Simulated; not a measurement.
# F6FeSn, HSE06: a self-consistent calculation at fixed positions

Program: an electronic-structure code (development build), plane waves with its own PAW datasets. The cell is strained, with displaced atoms. It was generated, and needn't be a real material.

## Input

Lengths are in Å, energies in eV and positions fractional. Keys for the starting density, mixing and convergence are left out.

```yaml
crystal:
  lattice:
    - [5.395326, -0.002142, -0.02259]
    - [-2.699518, 4.647961, 0.030766]
    - [-2.718375, 1.570033, 4.811416]
  atoms:
    - { symbol: F, position: [0.408546, 0.977913, 0.247916] }
    - { symbol: F, position: [0.01456, 0.19652, 0.252738] }
    - { symbol: F, position: [0.801558, 0.588357, 0.252518] }
    - { symbol: F, position: [0.575578, 0.00534, 0.742083] }
    - { symbol: F, position: [0.963145, 0.788859, 0.750902] }
    - { symbol: F, position: [0.199382, 0.413159, 0.75516] }
    - { symbol: Fe, position: [0.470114, 0.507154, 0.452295] }
    - { symbol: Sn, position: [0.990174, 0.982151, 0.97251] }
kpoints:
  mp_grid: { grid: [2, 2, 2], shift: [0, 0, 0] }
magnetization:
  spin_polarized: false
scf:
  occupations: { method: gaussian, width: 0.118 }
hamiltonian:
  pseudopotentials: { kind: paw }
  xc: hse06
basis:
  ecutwfc: 420
```

## Result

The hybrid ran on the mesh above. Its free energy and density were then corrected to a 4×4×4 mesh, by adding the change that a PBE run showed between the two meshes.

- Free energy: -15353.5389 eV per cell, -1919.1924 eV per atom (its zero depends on the PAW datasets)
- Valence electrons: 72
- k-points at the start of the run: 8
- Spin: not polarised

Electrons near each atom are the smooth valence density's integral over a sphere (radii in Å: F 0.96, Fe 1.40, Sn 1.40). The spheres may overlap, only waves up to 11 Å⁻¹ are summed, and the values aren't ionic charges.

| Atom | Electrons |
|---|---|
| F 1 | 6.70 |
| F 2 | 6.66 |
| F 3 | 6.70 |
| F 4 | 6.71 |
| F 5 | 6.75 |
| F 6 | 6.70 |
| Fe 7 | 14.42 |
| Sn 8 | 12.44 |

Long-wave Fourier components of the smooth valence density, as its integral over the cell times exp(-iG·r), in electrons:

| h k l | d, Å | Re | Im |
|---|---|---|---|
| 0 0 1 | 4.793 | -2.61 | -2.19 |
| 1 -1 -1 | 4.454 | 3.41 | -1.61 |
| 1 0 0 | 4.433 | 2.85 | -1.52 |
| 0 1 0 | 4.411 | 2.46 | 2.56 |
| 1 0 -1 | 3.919 | 18.5 | -2.38 |
| 0 1 1 | 3.918 | 16.5 | 5.32 |
| 1 -1 0 | 3.895 | 18.6 | 2.63 |
| 1 -1 -2 | 2.864 | 20.0 | -7.91 |
| 1 0 1 | 2.843 | 20.2 | 6.13 |
| 0 1 -1 | 2.832 | 21.3 | -3.74 |
| 2 -1 -1 | 2.698 | 1.79 | -0.88 |
| 1 -2 -1 | 2.687 | 6.95 | -3.14 |
| 1 1 0 | 2.686 | 2.71 | 2.13 |
| 0 1 2 | 2.455 | -6.42 | -3.91 |

This state isn't known to be the ground state.
